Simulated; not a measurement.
# F6AgCd, PBE: a self-consistent calculation at fixed positions

Program: an electronic-structure code (development build), plane waves with its own PAW datasets. The cell is a crystal's, with a point defect. It was generated, and needn't be a real material.

## Input

Lengths are in Å, energies in eV and positions fractional. Keys for the starting density, mixing and convergence are left out.

```yaml
crystal:
  lattice:
    - [5.349935, -0.018004, 0.010195]
    - [-2.690559, 4.59514, -0.022611]
    - [-2.670455, 1.518455, 4.993068]
  atoms:
    - { symbol: F, position: [0.2767, 0.088816, 0.821803] }
    - { symbol: F, position: [0.955126, 0.398884, 0.738528] }
    - { symbol: F, position: [0.609745, 0.721928, 0.793315] }
    - { symbol: F, position: [0.760317, 0.877945, 0.194818] }
    - { symbol: Ag, position: [0.056732, 0.627548, 0.199055] }
    - { symbol: F, position: [0.323994, 0.232364, 0.1956] }
    - { symbol: Cd, position: [0.560567, 0.49762, 0.516381] }
    - { symbol: F, position: [0.000143, 0.019491, 0.008472] }
kpoints:
  mp_grid: { grid: [4, 4, 4], shift: [0.0, 0.5, 0.0] }
magnetization:
  spin_polarized: false
scf:
  occupations: { method: fermi_dirac }
  lower_state_search: "off"
hamiltonian:
  pseudopotentials: { kind: paw }
  xc: pbe
basis:
  ecutwfc: 420
```

## Result

- Free energy: -20681.5786 eV per cell, -2585.1973 eV per atom (its zero depends on the PAW datasets)
- Energy extrapolated to zero smearing: -20681.4449 eV per cell
- Valence electrons: 81
- k-points at the start of the run: 32
- Spin: not polarised

Electrons near each atom are the smooth valence density's integral over a sphere (radii in Å: F 0.96, Ag 1.40, Cd 1.40). The spheres may overlap, only waves up to 11 Å⁻¹ are summed, and the values aren't ionic charges.

| Atom | Electrons |
|---|---|
| F 1 | 6.52 |
| F 2 | 6.59 |
| F 3 | 6.54 |
| F 4 | 6.57 |
| Ag 5 | 17.84 |
| F 6 | 6.54 |
| Cd 7 | 18.58 |
| F 8 | 6.50 |

Long-wave Fourier components of the smooth valence density, as its integral over the cell times exp(-iG·r), in electrons:

| h k l | d, Å | Re | Im |
|---|---|---|---|
| 0 0 1 | 5.004 | 2.95 | -7.25 |
| 1 -1 -1 | 4.420 | -1.41 | -2.40 |
| 1 0 0 | 4.404 | 3.10 | 0.78 |
| 0 1 0 | 4.395 | -16.4 | 7.37 |
| 1 -1 0 | 3.956 | 17.6 | -10.3 |
| 1 0 -1 | 3.928 | 26.3 | 3.41 |
| 0 1 1 | 3.900 | 30.8 | 4.46 |
| 0 1 -1 | 2.915 | 11.4 | 0.99 |
| 1 0 1 | 2.909 | 14.1 | -17.6 |
| 1 -1 -2 | 2.906 | 20.9 | -5.13 |
| 2 -1 -1 | 2.675 | 4.11 | -10.8 |
| 1 -2 -1 | 2.662 | -2.40 | 2.47 |
| 1 1 0 | 2.647 | -5.05 | -0.99 |
| 1 -1 1 | 2.528 | -8.80 | 6.30 |

This state isn't known to be the ground state.
